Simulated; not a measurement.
# ErNiSb, PBE: a self-consistent calculation at fixed positions

Program: an electronic-structure code (development build), plane waves with its own PAW datasets. The cell matches entry 1524278 of the Crystallography Open Database, at 1.016 times its volume per atom.

## Input

Lengths are in Å, energies in eV and positions fractional. Keys for the starting density, mixing and convergence are left out.

```yaml
crystal:
  lattice:
    - [0.0, 3.151936, 3.151936]
    - [3.151936, 0.0, 3.151936]
    - [3.151936, 3.151936, 0.0]
  atoms:
    - { symbol: Er, position: [0.5, 0.5, 0.5] }
    - { symbol: Ni, position: [0.25, 0.25, 0.25] }
    - { symbol: Sb, position: [0.0, 0.0, 0.0] }
kpoints:
  mp_grid: { grid: [5, 5, 5], shift: [0.0, 0.0, 0.0] }
magnetization:
  spin_polarized: false
scf:
  occupations: { method: fermi_dirac }
  lower_state_search: "off"
hamiltonian:
  pseudopotentials: { kind: paw }
  xc: pbe
basis:
  ecutwfc: 420
```

## Result

- Free energy: -24412.4308 eV per cell, -8137.4769 eV per atom (its zero depends on the PAW datasets)
- Energy extrapolated to zero smearing: -24412.1257 eV per cell
- Valence electrons: 55
- k-points at the start of the run: 10
- Spin: not polarised

Electrons near each atom are the smooth valence density's integral over a sphere (radii in Å: Er 1.40, Ni 1.38, Sb 1.40). The spheres may overlap, only waves up to 11 Å⁻¹ are summed, and the values aren't ionic charges.

| Atom | Electrons |
|---|---|
| Er 1 | 20.15 |
| Ni 2 | 17.76 |
| Sb 3 | 13.27 |

Long-wave Fourier components of the smooth valence density, as its integral over the cell times exp(-iG·r), in electrons:

| h k l | d, Å | Re | Im |
|---|---|---|---|
| 0 0 1 | 3.639 | -5.97 | -14.8 |
| 0 1 0 | 3.639 | -5.97 | -14.8 |
| 1 0 0 | 3.639 | -5.97 | -14.8 |
| 1 1 1 | 3.639 | -5.97 | 14.8 |
| 0 1 1 | 3.152 | 10.3 | 0.00 |
| 1 0 1 | 3.152 | 10.3 | 0.00 |
| 1 1 0 | 3.152 | 10.3 | 0.00 |
| 0 1 -1 | 2.229 | 29.5 | 0.00 |
| 1 0 -1 | 2.229 | 29.5 | 0.00 |
| 1 1 2 | 2.229 | 29.5 | 0.00 |
| 1 2 1 | 2.229 | 29.5 | 0.00 |
| 1 -1 0 | 2.229 | 29.5 | 0.00 |
| 2 1 1 | 2.229 | 29.5 | 0.00 |
| 0 1 2 | 1.901 | -4.18 | 9.96 |

This state isn't known to be the ground state.
